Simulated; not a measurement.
# VAs, PBE: a self-consistent calculation at fixed positions

Program: an electronic-structure code (development build), plane waves with its own PAW datasets. The cell is a known structure type with other elements put in, at an estimated volume. It was generated, and needn't be a real material.

## Input

Lengths are in Å, energies in eV and positions fractional. Keys for the starting density, mixing and convergence are left out.

```yaml
crystal:
  lattice:
    - [0.0, 2.62432837, 2.62432837]
    - [2.62432837, 0.0, 2.62432837]
    - [2.62432837, 2.62432837, 0.0]
  atoms:
    - { symbol: V, position: [0.0, 0.0, 0.0], spin: 2.0 }
    - { symbol: As, position: [0.5, 0.5, 0.5] }
kpoints:
  mp_grid: { grid: [6, 6, 6], shift: [0.0, 0.0, 0.0] }
magnetization:
  spin_polarized: true
scf:
  occupations: { method: fermi_dirac }
hamiltonian:
  pseudopotentials: { kind: paw }
  xc: pbe
basis:
  ecutwfc: 420
```

## Result

- Free energy: -7768.8876 eV per cell, -3884.4438 eV per atom (its zero depends on the PAW datasets)
- Energy extrapolated to zero smearing: -7768.8462 eV per cell
- Valence electrons: 28
- k-points at the start of the run: 16
- Spin: collinear
- Total spin moment of the cell: about 1.9 μB

Electrons near each atom are the smooth valence density's integral over a sphere (radii in Å: V 1.40, As 1.40). The spheres may overlap, only waves up to 11 Å⁻¹ are summed, and the values aren't ionic charges. The spin moments are the program's own, from other spheres that don't overlap.

| Atom | Electrons | Spin moment, μB |
|---|---|---|
| V 1 | 12.01 | 1.79 |
| As 2 | 14.28 | -0.13 |

Long-wave Fourier components of the smooth valence density, as the integral over the cell of the density times exp(-iG·r), in electrons:

| h k l | d, Å | Re | Im |
|---|---|---|---|
| 0 0 1 | 3.030 | -1.76 | 0.00 |
| 0 1 0 | 3.030 | -1.76 | 0.00 |
| 1 0 0 | 3.030 | -1.76 | 0.00 |
| 1 1 1 | 3.030 | -1.76 | 0.00 |
| 0 1 1 | 2.624 | 16.6 | 0.00 |
| 1 0 1 | 2.624 | 16.6 | 0.00 |
| 1 1 0 | 2.624 | 16.6 | 0.00 |
| 0 1 -1 | 1.856 | 11.8 | 0.00 |
| 1 0 -1 | 1.856 | 11.8 | 0.00 |
| 1 1 2 | 1.856 | 11.8 | 0.00 |
| 1 2 1 | 1.856 | 11.8 | 0.00 |
| 1 -1 0 | 1.856 | 11.8 | 0.00 |
| 2 1 1 | 1.856 | 11.8 | 0.00 |
| 0 1 2 | 1.583 | -1.26 | 0.00 |

This state isn't known to be the ground state.
